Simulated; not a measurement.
# RbO2Yb, PBE: a self-consistent calculation at fixed positions

Program: an electronic-structure code (development build), plane waves with its own PAW datasets. The cell is strained, with displaced atoms. It was generated, and needn't be a real material.

## Input

Lengths are in Å, energies in eV and positions fractional. Keys for the starting density, mixing and convergence are left out.

```yaml
crystal:
  lattice:
    - [1.700212, 2.978383, 0.074441]
    - [-1.764482, 3.015489, -0.015438]
    - [0.190463, -1.933889, 6.560094]
  atoms:
    - { symbol: Rb, position: [0.005366, 0.995864, 0.008569] }
    - { symbol: O, position: [0.187731, 0.239525, 0.664527] }
    - { symbol: O, position: [0.769131, 0.774929, 0.331244] }
    - { symbol: Yb, position: [0.488734, 0.467, 0.484289] }
kpoints:
  mp_grid: { grid: [6, 6, 3], shift: [0.0, 0.5, 0.5] }
magnetization:
  spin_polarized: false
scf:
  occupations: { method: fermi_dirac }
  lower_state_search: "off"
hamiltonian:
  pseudopotentials: { kind: paw }
  xc: pbe
basis:
  ecutwfc: 420
```

## Result

- Free energy: -18201.3388 eV per cell, -4550.3347 eV per atom (its zero depends on the PAW datasets)
- Energy extrapolated to zero smearing: -18201.2208 eV per cell
- Valence electrons: 45
- k-points at the start of the run: 54
- Spin: not polarised

Electrons near each atom are the smooth valence density's integral over a sphere (radii in Å: Rb 1.40, O 0.95, Yb 1.40). The spheres may overlap, only waves up to 11 Å⁻¹ are summed, and the values aren't ionic charges.

| Atom | Electrons |
|---|---|
| Rb 1 | 7.51 |
| O 2 | 5.62 |
| O 3 | 5.69 |
| Yb 4 | 22.21 |

Long-wave Fourier components of the smooth valence density, as its integral over the cell times exp(-iG·r), in electrons:

| h k l | d, Å | Re | Im |
|---|---|---|---|
| 0 0 1 | 6.572 | -20.1 | -2.58 |
| 0 0 2 | 3.286 | 16.6 | 2.76 |
| 0 1 0 | 2.975 | -10.8 | -3.27 |
| 1 0 0 | 2.959 | -9.78 | -0.96 |
| 1 1 -1 | 2.953 | -10.4 | -2.61 |
| 0 1 -1 | 2.922 | 11.8 | 2.55 |
| 1 1 0 | 2.883 | 11.0 | 3.61 |
| 1 0 -1 | 2.800 | 11.1 | -1.39 |
| 1 0 1 | 2.607 | 23.9 | 3.09 |
| 0 1 1 | 2.539 | 23.7 | 4.10 |
| 1 1 -2 | 2.537 | 24.1 | 1.89 |
| 0 1 -2 | 2.442 | -5.11 | -0.19 |
| 1 1 1 | 2.409 | -4.34 | -4.75 |
| 1 0 -2 | 2.312 | -5.72 | 2.47 |

This state isn't known to be the ground state.
